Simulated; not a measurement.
# NAuCa3, a composed functional: a self-consistent calculation at fixed positions

Program: an electronic-structure code (development build), plane waves with its own PAW datasets. The cell is strained, with displaced atoms. It was generated, and needn't be a real material.

## Input

Lengths are in Å, energies in eV and positions fractional. Keys for the starting density, mixing and convergence are left out.

```yaml
crystal:
  lattice:
    - [4.806973, -0.006978, 0.003629]
    - [-0.006978, 4.830213, -0.006671]
    - [0.003629, -0.006671, 4.83169]
  atoms:
    - { symbol: "N", position: [0.475604, 0.505582, 0.523354] }
    - { symbol: Au, position: [0.986504, 0.971844, 0.009591] }
    - { symbol: Ca, position: [0.97846, 0.519045, 0.498158] }
    - { symbol: Ca, position: [0.489739, 0.996559, 0.49137] }
    - { symbol: Ca, position: [0.468145, 0.503505, 0.996962] }
kpoints:
  mp_grid: { grid: [2, 2, 2], shift: [0, 0, 0] }
magnetization:
  spin_polarized: false
scf:
  occupations: { method: fermi_dirac }
hamiltonian:
  pseudopotentials: { kind: paw }
  xc: { preset: r2scan0, exx: 0.159 }
basis:
  ecutwfc: 500
```

## Result

The hybrid ran on the mesh above. Its free energy and density were then corrected to a 4×4×4 mesh, by adding the change that an r2SCAN run showed between the two meshes.

- Free energy: -19014.8816 eV per cell, -3802.9763 eV per atom (its zero depends on the PAW datasets)
- Valence electrons: 54
- k-points at the start of the run: 8
- Spin: not polarised

Electrons near each atom are the smooth valence density's integral over a sphere (radii in Å: N 1.02, Au 1.40, Ca 1.40). The spheres may overlap, only waves up to 11 Å⁻¹ are summed, and the values aren't ionic charges.

| Atom | Electrons |
|---|---|
| N 1 | 4.83 |
| Au 2 | 17.82 |
| Ca 3 | 8.51 |
| Ca 4 | 8.50 |
| Ca 5 | 8.54 |

Long-wave Fourier components of the smooth valence density, as the integral over the cell of the density times exp(-iG·r), in electrons:

| h k l | d, Å | Re | Im |
|---|---|---|---|
| 0 0 1 | 4.832 | 3.55 | -0.61 |
| 0 1 0 | 4.830 | 3.28 | 4.19 |
| 1 0 0 | 4.807 | 3.57 | -0.36 |
| 0 1 -1 | 3.421 | 10.5 | 3.19 |
| 1 -1 0 | 3.412 | 10.8 | -0.93 |
| 0 1 1 | 3.411 | 10.7 | -0.32 |
| 1 0 1 | 3.410 | 11.0 | -1.18 |
| 1 0 -1 | 3.405 | 10.7 | 1.28 |
| 1 1 0 | 3.402 | 10.3 | 4.32 |
| 1 -1 1 | 2.791 | 22.9 | 1.34 |
| 1 -1 -1 | 2.783 | 23.2 | 0.82 |
| 1 1 -1 | 2.783 | 22.8 | 3.62 |
| 1 1 1 | 2.781 | 22.9 | 4.18 |
| 0 0 2 | 2.416 | 25.7 | -1.19 |

This state isn't known to be the ground state.
